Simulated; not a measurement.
# Ba3In2N6, r2SCAN: a self-consistent calculation at fixed positions

Program: an electronic-structure code (development build), plane waves with its own PAW datasets. The cell is a known structure type with other elements put in, at an estimated volume. It was generated, and needn't be a real material.

## Input

Lengths are in Å, energies in eV and positions fractional. Keys for the starting density, mixing and convergence are left out.

```yaml
crystal:
  lattice:
    - [0.0, 4.219003, 0.0]
    - [4.219003, 0.0, 0.0]
    - [2.109501, 2.109501, -10.913053]
  atoms:
    - { symbol: Ba, position: [0.5, 0.5, 0.0] }
    - { symbol: In, position: [0.10234, 0.10234, 0.79532] }
    - { symbol: In, position: [0.89766, 0.89766, 0.20468] }
    - { symbol: "N", position: [0.1976, 0.1976, 0.6048] }
    - { symbol: "N", position: [0.8024, 0.8024, 0.3952] }
    - { symbol: Ba, position: [0.68335, 0.68335, 0.6333] }
    - { symbol: Ba, position: [0.31665, 0.31665, 0.3667] }
    - { symbol: "N", position: [0.0833, 0.5833, 0.8334] }
    - { symbol: "N", position: [0.5833, 0.0833, 0.8334] }
    - { symbol: "N", position: [0.9167, 0.4167, 0.1666] }
    - { symbol: "N", position: [0.4167, 0.9167, 0.1666] }
kpoints:
  mp_grid: { grid: [4, 4, 2], shift: [0.5, 0.5, 0.5] }
magnetization:
  spin_polarized: false
scf:
  occupations: { method: fermi_dirac }
  lower_state_search: "off"
hamiltonian:
  pseudopotentials: { kind: paw }
  xc: r2scan
basis:
  ecutwfc: 500
```

## Result

- Free energy: -31421.9862 eV per cell, -2856.5442 eV per atom (its zero depends on the PAW datasets)
- Energy extrapolated to zero smearing: -31421.7608 eV per cell
- Valence electrons: 86
- k-points at the start of the run: 10
- Spin: not polarised

Electrons near each atom are the smooth valence density's integral over a sphere (radii in Å: Ba 1.40, In 1.40, N 1.02). The spheres may overlap, only waves up to 11 Å⁻¹ are summed, and the values aren't ionic charges.

| Atom | Electrons |
|---|---|
| Ba 1 | 7.46 |
| In 2 | 11.90 |
| In 3 | 11.90 |
| N 4 | 4.63 |
| N 5 | 4.63 |
| Ba 6 | 7.41 |
| Ba 7 | 7.41 |
| N 8 | 4.67 |
| N 9 | 4.67 |
| N 10 | 4.67 |
| N 11 | 4.67 |

Long-wave Fourier components of the smooth valence density, as its integral over the cell times exp(-iG·r), in electrons:

| h k l | d, Å | Re | Im |
|---|---|---|---|
| 0 0 1 | 10.913 | 5.87 | 0.00 |
| 0 0 2 | 5.457 | -19.2 | 0.00 |
| 0 1 0 | 4.142 | 7.71 | 0.00 |
| 0 1 1 | 4.142 | 7.71 | 0.00 |
| 1 0 0 | 4.142 | 7.71 | 0.00 |
| 1 0 1 | 4.142 | 7.71 | 0.00 |
| 0 1 2 | 3.650 | -8.61 | 0.00 |
| 0 1 -1 | 3.650 | -8.61 | 0.00 |
| 1 0 2 | 3.650 | -8.61 | 0.00 |
| 1 0 -1 | 3.650 | -8.61 | 0.00 |
| 0 0 3 | 3.638 | -13.5 | 0.00 |
| 0 1 -2 | 3.034 | -17.8 | 0.00 |
| 1 0 -2 | 3.034 | -17.8 | 0.00 |
| 0 1 3 | 3.034 | -17.8 | 0.00 |

This state isn't known to be the ground state.
